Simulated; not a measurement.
# Hg2In2, r2SCAN: a self-consistent calculation at fixed positions

Program: an electronic-structure code (development build), plane waves with its own PAW datasets. The cell is a known structure type with other elements put in, at an estimated volume. It was generated, and needn't be a real material.

## Input

Lengths are in Å, energies in eV and positions fractional. Keys for the starting density, mixing and convergence are left out.

```yaml
crystal:
  lattice:
    - [4.676356, 0.0, 0.0]
    - [0.0, 4.676356, 0.0]
    - [0.0, 0.0, 4.057929]
  atoms:
    - { symbol: Hg, position: [0.0, 0.0, 0.0] }
    - { symbol: In, position: [0.0, 0.5, 0.5] }
    - { symbol: In, position: [0.5, 0.0, 0.5] }
    - { symbol: Hg, position: [0.5, 0.5, 0.0] }
kpoints:
  mp_grid: { grid: [4, 4, 5], shift: [0.0, 0.0, 0.5] }
magnetization:
  spin_polarized: false
scf:
  occupations: { method: cold, width: 0.0707 }
  lower_state_search: "off"
hamiltonian:
  pseudopotentials: { kind: paw }
  xc: r2scan
basis:
  ecutwfc: 500
```

## Result

- Free energy: -38879.0182 eV per cell, -9719.7546 eV per atom (its zero depends on the PAW datasets)
- Energy extrapolated to zero smearing: -38879.0175 eV per cell
- Valence electrons: 66
- k-points at the start of the run: 18
- Spin: not polarised

Electrons near each atom are the smooth valence density's integral over a sphere (radii in Å: Hg 1.40, In 1.40). The spheres may overlap, only waves up to 11 Å⁻¹ are summed, and the values aren't ionic charges.

| Atom | Electrons |
|---|---|
| Hg 1 | 18.67 |
| In 2 | 11.44 |
| In 3 | 11.44 |
| Hg 4 | 18.67 |

Long-wave Fourier components of the smooth valence density, as the integral over the cell of the density times exp(-iG·r), in electrons:

| h k l | d, Å | Re | Im |
|---|---|---|---|
| 0 0 1 | 4.058 | 11.8 | 0.00 |
| 1 1 0 | 3.307 | 10.7 | 0.00 |
| 1 -1 0 | 3.307 | 10.7 | 0.00 |
| 1 1 1 | 2.563 | 34.5 | 0.00 |
| 1 1 -1 | 2.563 | 34.5 | 0.00 |
| 1 -1 1 | 2.563 | 34.5 | 0.00 |
| 1 -1 -1 | 2.563 | 34.5 | 0.00 |
| 0 2 0 | 2.338 | 31.0 | 0.00 |
| 2 0 0 | 2.338 | 31.0 | 0.00 |
| 0 0 2 | 2.029 | 25.5 | 0.00 |
| 0 2 1 | 2.026 | 6.14 | 0.00 |
| 0 2 -1 | 2.026 | 6.14 | 0.00 |
| 2 0 1 | 2.026 | 6.14 | 0.00 |
| 2 0 -1 | 2.026 | 6.14 | 0.00 |

This state isn't known to be the ground state.
